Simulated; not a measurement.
# ZnGaCuS4, PBE: a self-consistent calculation at fixed positions

Program: an electronic-structure code (development build), plane waves with its own PAW datasets. The cell is a crystal's, with a point defect. It was generated, and needn't be a real material.

## Input

Lengths are in Å, energies in eV and positions fractional. Keys for the starting density, mixing and convergence are left out.

```yaml
crystal:
  lattice:
    - [-0.113577, 5.540779, -0.046417]
    - [5.420268, -0.113577, 0.115043]
    - [2.539782, 2.759422, -5.322183]
  atoms:
    - { symbol: Zn, position: [0.744024, 0.27076, 0.486136] }
    - { symbol: Ga, position: [0.037299, 0.013607, 0.966907] }
    - { symbol: Cu, position: [0.511669, 0.509064, 0.005444] }
    - { symbol: S, position: [0.649638, 0.615835, 0.246554] }
    - { symbol: S, position: [0.381251, 0.888413, 0.741129] }
    - { symbol: S, position: [0.139737, 0.132142, 0.232867] }
    - { symbol: S, position: [0.882715, 0.34889, 0.741832] }
kpoints:
  mp_grid: { grid: [4, 4, 4], shift: [0.5, 0.0, 0.0] }
magnetization:
  spin_polarized: false
scf:
  occupations: { method: fermi_dirac }
  lower_state_search: "off"
hamiltonian:
  pseudopotentials: { kind: paw }
  xc: pbe
basis:
  ecutwfc: 420
```

## Result

- Free energy: -17337.4821 eV per cell, -2476.7832 eV per atom (its zero depends on the PAW datasets)
- Energy extrapolated to zero smearing: -17337.3660 eV per cell
- Valence electrons: 68
- k-points at the start of the run: 32
- Spin: not polarised

Electrons near each atom are the smooth valence density's integral over a sphere (radii in Å: Zn 1.40, Ga 1.40, Cu 1.40, S 1.32). The spheres may overlap, only waves up to 11 Å⁻¹ are summed, and the values aren't ionic charges.

| Atom | Electrons |
|---|---|
| Zn 1 | 11.56 |
| Ga 2 | 12.26 |
| Cu 3 | 18.45 |
| S 4 | 5.33 |
| S 5 | 5.33 |
| S 6 | 5.25 |
| S 7 | 5.27 |

Long-wave Fourier components of the smooth valence density, as its integral over the cell times exp(-iG·r), in electrons:

| h k l | d, Å | Re | Im |
|---|---|---|---|
| 0 0 1 | 5.352 | 17.9 | 0.81 |
| 1 0 1 | 4.949 | -4.12 | -9.00 |
| 0 1 0 | 4.914 | -6.79 | -11.1 |
| 1 0 0 | 4.887 | -6.34 | 8.94 |
| 0 1 1 | 4.751 | -4.90 | 13.8 |
| 1 -1 0 | 3.952 | 16.6 | -3.73 |
| 1 1 1 | 3.794 | 16.0 | -2.95 |
| 1 -1 1 | 3.245 | 32.2 | -9.73 |
| 1 1 0 | 3.123 | 31.2 | -16.7 |
| 1 -1 -1 | 3.118 | 33.7 | 8.69 |
| 1 1 2 | 3.068 | 31.3 | 9.42 |
| 0 1 -1 | 3.038 | -4.22 | 4.97 |
| 1 0 2 | 3.021 | -7.73 | 11.4 |
| 1 0 -1 | 2.978 | -6.74 | -11.6 |

This state isn't known to be the ground state.
